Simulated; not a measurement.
# Ce3Sn, a composed functional: a self-consistent calculation at fixed positions

Program: an electronic-structure code (development build), plane waves with its own PAW datasets. The cell matches entry 1524382 of the Crystallography Open Database, at 1.006 times its volume per atom.

## Input

Lengths are in Å, energies in eV and positions fractional. Keys for the starting density, mixing and convergence are left out.

```yaml
crystal:
  lattice:
    - [4.93720726, 0.0, 0.0]
    - [0.0, 4.93720726, 0.0]
    - [0.0, 0.0, 4.93720726]
  atoms:
    - { symbol: Ce, position: [0.0, 0.5, 0.5], spin: 1.0 }
    - { symbol: Ce, position: [0.5, 0.0, 0.5], spin: 1.0 }
    - { symbol: Ce, position: [0.5, 0.5, 0.0], spin: 1.0 }
    - { symbol: Sn, position: [0.0, 0.0, 0.0], spin: 0.0 }
kpoints:
  mp_grid: { grid: [4, 4, 4], shift: [0, 0, 0] }
magnetization:
  spin_polarized: true
scf:
  occupations: { method: methfessel_paxton, width: 0.0601 }
hamiltonian:
  pseudopotentials: { kind: paw }
  xc: { exchange: pbe, correlation: pbe, exx: { coeff: 0.393 } }
basis:
  ecutwfc: 420
```

## Result

- Free energy: -25770.0115 eV per cell, -6442.5029 eV per atom (its zero depends on the PAW datasets)
- Energy extrapolated to zero smearing: -25770.0113 eV per cell
- Valence electrons: 50
- k-points at the start of the run: 10
- Spin: collinear
- Total spin moment of the cell: about 5.7 μB

Electrons near each atom are the smooth valence density's integral over a sphere (radii in Å: Ce 1.40, Sn 1.40). The spheres may overlap, only waves up to 11 Å⁻¹ are summed, and the values aren't ionic charges. The spin moments are the program's own, from other spheres that don't overlap.

| Atom | Electrons | Spin moment, μB |
|---|---|---|
| Ce 1 | 9.38 | 1.56 |
| Ce 2 | 9.37 | 1.56 |
| Ce 3 | 9.38 | 1.56 |
| Sn 4 | 12.34 | -0.04 |

Long-wave Fourier components of the smooth valence density, as its integral over the cell times exp(-iG·r), in electrons:

| h k l | d, Å | Re | Im |
|---|---|---|---|
| 0 0 1 | 4.937 | 3.09 | 0.00 |
| 0 1 0 | 4.937 | 3.10 | 0.00 |
| 1 0 0 | 4.937 | 3.09 | 0.00 |
| 0 1 1 | 3.491 | 3.69 | 0.00 |
| 0 1 -1 | 3.491 | 3.69 | 0.00 |
| 1 0 1 | 3.491 | 3.68 | 0.00 |
| 1 0 -1 | 3.491 | 3.68 | 0.00 |
| 1 1 0 | 3.491 | 3.69 | 0.00 |
| 1 -1 0 | 3.491 | 3.69 | 0.00 |
| 1 1 1 | 2.850 | 20.1 | 0.00 |
| 1 1 -1 | 2.850 | 20.1 | 0.00 |
| 1 -1 1 | 2.850 | 20.1 | 0.00 |
| 1 -1 -1 | 2.850 | 20.1 | 0.00 |
| 0 0 2 | 2.469 | 15.9 | 0.00 |

This state isn't known to be the ground state. An open f shell has many self-consistent states, and a run often ends in a higher one.
